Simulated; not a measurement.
# Si3O6, a composed functional: a self-consistent calculation at fixed positions

Program: an electronic-structure code (development build), plane waves with its own PAW datasets. The cell is strained, with displaced atoms. It was generated, and needn't be a real material.

## Input

Lengths are in Å, energies in eV and positions fractional. Keys for the starting density, mixing and convergence are left out.

```yaml
crystal:
  lattice:
    - [4.944416, -0.06454, -0.010162]
    - [-2.528101, 4.389319, 0.014008]
    - [-0.011097, 0.011256, 5.463609]
  atoms:
    - { symbol: Si, position: [0.499705, 0.008247, 0.010242] }
    - { symbol: Si, position: [0.504713, 0.511452, 0.323191] }
    - { symbol: Si, position: [0.999083, 0.492319, 0.658288] }
    - { symbol: O, position: [0.411602, 0.19107, 0.16668] }
    - { symbol: O, position: [0.228281, 0.437136, 0.503208] }
    - { symbol: O, position: [0.787875, 0.18728, 0.838276] }
    - { symbol: O, position: [0.585723, 0.788977, 0.170812] }
    - { symbol: O, position: [0.782544, 0.584506, 0.495773] }
    - { symbol: O, position: [0.209849, 0.797925, 0.833811] }
kpoints:
  mp_grid: { grid: [4, 4, 4], shift: [0.0, 0.5, 0.0] }
magnetization:
  spin_polarized: false
scf:
  occupations: { method: cold, width: 0.0131 }
  lower_state_search: "off"
hamiltonian:
  pseudopotentials: { kind: paw }
  xc: { exchange: { rpw86: 0.81, pbe: 0.19 }, correlation: pbe }
basis:
  ecutwfc: 420
```

## Result

- Free energy: -5377.8424 eV per cell, -597.5380 eV per atom (its zero depends on the PAW datasets)
- Energy extrapolated to zero smearing: -5377.8424 eV per cell
- Valence electrons: 48
- k-points at the start of the run: 32
- Spin: not polarised

Electrons near each atom are the smooth valence density's integral over a sphere (radii in Å: Si 1.40, O 0.95). The spheres may overlap, only waves up to 11 Å⁻¹ are summed, and the values aren't ionic charges.

| Atom | Electrons |
|---|---|
| Si 1 | 8.37 |
| Si 2 | 8.26 |
| Si 3 | 7.13 |
| O 4 | 6.06 |
| O 5 | 6.08 |
| O 6 | 6.00 |
| O 7 | 6.08 |
| O 8 | 6.04 |
| O 9 | 5.98 |

Long-wave Fourier components of the smooth valence density, as its integral over the cell times exp(-iG·r), in electrons:

| h k l | d, Å | Re | Im |
|---|---|---|---|
| 0 0 1 | 5.463 | 0.08 | -0.44 |
| 0 1 0 | 4.356 | -4.41 | 1.04 |
| 1 -1 0 | 4.348 | -5.03 | 0.36 |
| 1 0 0 | 4.252 | -6.46 | -0.08 |
| 0 1 1 | 3.413 | 14.6 | -0.40 |
| 1 -1 -1 | 3.411 | -6.49 | 10.8 |
| 0 1 -1 | 3.399 | 14.1 | -1.05 |
| 1 -1 1 | 3.393 | -7.47 | -11.1 |
| 1 0 -1 | 3.358 | -6.05 | -11.3 |
| 1 0 1 | 3.353 | -5.45 | 11.4 |
| 0 0 2 | 2.732 | 0.10 | 0.19 |
| 1 -2 0 | 2.533 | -4.32 | -1.20 |
| 1 1 0 | 2.476 | -3.10 | 0.41 |
| 2 -1 0 | 2.472 | -3.87 | 0.51 |

This state isn't known to be the ground state.
